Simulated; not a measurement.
# MoSe, r2SCAN: a self-consistent calculation at fixed positions

Program: an electronic-structure code (development build), plane waves with its own PAW datasets. The system is an isolated atom, molecule or cluster in a periodic box.

## Input

Lengths are in Å, energies in eV and positions fractional. Keys for the starting density, mixing and convergence are left out.

```yaml
crystal:
  lattice:
    - [13.60302, 0.0, 0.0]
    - [0.0, 11.025501, 0.0]
    - [0.0, 0.0, 12.00692]
  atoms:
    - { symbol: Mo, position: [0.907782, 0.424267, 0.131681] }
    - { symbol: Se, position: [0.04767, 0.491869, 0.992802] }
kpoints:
  mp_grid: { grid: [1, 1, 1], shift: [0.0, 0.0, 0.0] }
magnetization:
  spin_polarized: false
scf:
  occupations: { method: cold, width: 0.1759 }
  lower_state_search: "off"
hamiltonian:
  pseudopotentials: { kind: paw }
  xc: r2scan
basis:
  ecutwfc: 500
```

## Result

- Free energy: -10437.0644 eV per cell, -5218.5322 eV per atom (its zero depends on the PAW datasets)
- Energy extrapolated to zero smearing: -10437.0741 eV per cell
- Valence electrons: 30
- k-points at the start of the run: 1
- Spin: not polarised

Electrons near each atom are the smooth valence density's integral over a sphere (radii in Å: Mo 1.40, Se 1.40). The spheres may overlap, only waves up to 11 Å⁻¹ are summed, and the values aren't ionic charges.

| Atom | Electrons |
|---|---|
| Mo 1 | 12.06 |
| Se 2 | 14.71 |

Long-wave Fourier components of the smooth valence density, as its integral over the cell times exp(-iG·r), in electrons:

| h k l | d, Å | Re | Im |
|---|---|---|---|
| 1 0 0 | 13.603 | 26.4 | 2.52 |
| 0 0 1 | 12.007 | 24.7 | -8.91 |
| 0 1 0 | 11.025 | -27.2 | -6.71 |
| 1 0 1 | 9.002 | 27.1 | -6.96 |
| 1 0 -1 | 9.002 | 16.9 | 7.47 |
| 1 1 0 | 8.565 | -21.2 | -7.19 |
| 1 -1 0 | 8.565 | -26.9 | 3.99 |
| 0 1 1 | 8.121 | -26.8 | 2.78 |
| 0 1 -1 | 8.121 | -18.7 | -12.2 |
| 1 1 1 | 6.973 | -26.2 | 0.32 |
| 1 1 -1 | 6.973 | -10.8 | -7.52 |
| 1 -1 1 | 6.973 | -23.2 | 12.4 |
| 1 -1 -1 | 6.973 | -21.1 | -3.92 |
| 2 0 0 | 6.801 | 17.3 | 2.70 |

This state isn't known to be the ground state.
